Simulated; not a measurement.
# Ni2NdSn2, PBE: a self-consistent calculation at fixed positions

Program: an electronic-structure code (development build), plane waves with its own PAW datasets. The cell is a known structure type with other elements put in, then strained and with its atoms displaced. It was generated, and needn't be a real material.

## Input

Lengths are in Å, energies in eV and positions fractional. Keys for the starting density, mixing and convergence are left out.

```yaml
crystal:
  lattice:
    - [-0.02038, 4.370986, 0.066564]
    - [4.532093, -0.02038, 0.016502]
    - [2.236354, 2.096636, -5.177492]
  atoms:
    - { symbol: Ni, position: [0.748709, 0.279737, 0.526965] }
    - { symbol: Ni, position: [0.221624, 0.74434, 0.505894] }
    - { symbol: Nd, position: [0.953465, 0.00526, 0.005502] }
    - { symbol: Sn, position: [0.35799, 0.412999, 0.261801] }
    - { symbol: Sn, position: [0.632145, 0.6414, 0.721639] }
kpoints:
  mp_grid: { grid: [5, 4, 4], shift: [0.0, 0.0, 0.0] }
magnetization:
  spin_polarized: false
scf:
  occupations: { method: fermi_dirac }
  lower_state_search: "off"
hamiltonian:
  pseudopotentials: { kind: paw }
  xc: pbe
basis:
  ecutwfc: 420
```

## Result

- Free energy: -31059.0177 eV per cell, -6211.8035 eV per atom (its zero depends on the PAW datasets)
- Energy extrapolated to zero smearing: -31058.6627 eV per cell
- Valence electrons: 78
- k-points at the start of the run: 42
- Spin: not polarised

Electrons near each atom are the smooth valence density's integral over a sphere (radii in Å: Ni 1.38, Nd 1.40, Sn 1.40). The spheres may overlap, only waves up to 11 Å⁻¹ are summed, and the values aren't ionic charges.

| Atom | Electrons |
|---|---|
| Ni 1 | 17.72 |
| Ni 2 | 17.72 |
| Nd 3 | 11.43 |
| Sn 4 | 12.46 |
| Sn 5 | 12.57 |

Long-wave Fourier components of the smooth valence density, as its integral over the cell times exp(-iG·r), in electrons:

| h k l | d, Å | Re | Im |
|---|---|---|---|
| 0 0 1 | 5.217 | -24.8 | 2.85 |
| 0 1 0 | 4.168 | -9.66 | 2.61 |
| 0 1 1 | 4.145 | 3.03 | -0.21 |
| 1 0 0 | 4.074 | -2.11 | 2.42 |
| 1 0 1 | 3.987 | -9.59 | 1.19 |
| 1 -1 0 | 3.160 | -4.52 | 0.90 |
| 1 1 1 | 3.131 | -3.43 | 2.37 |
| 0 1 -1 | 2.769 | 18.1 | -2.46 |
| 1 0 -1 | 2.762 | 17.7 | 1.52 |
| 0 1 2 | 2.749 | 13.1 | 0.28 |
| 1 -1 -1 | 2.723 | 26.3 | 8.36 |
| 1 1 0 | 2.717 | 30.7 | 1.91 |
| 1 -1 1 | 2.683 | 31.2 | 3.34 |
| 1 0 2 | 2.682 | 22.9 | 2.23 |

This state isn't known to be the ground state.
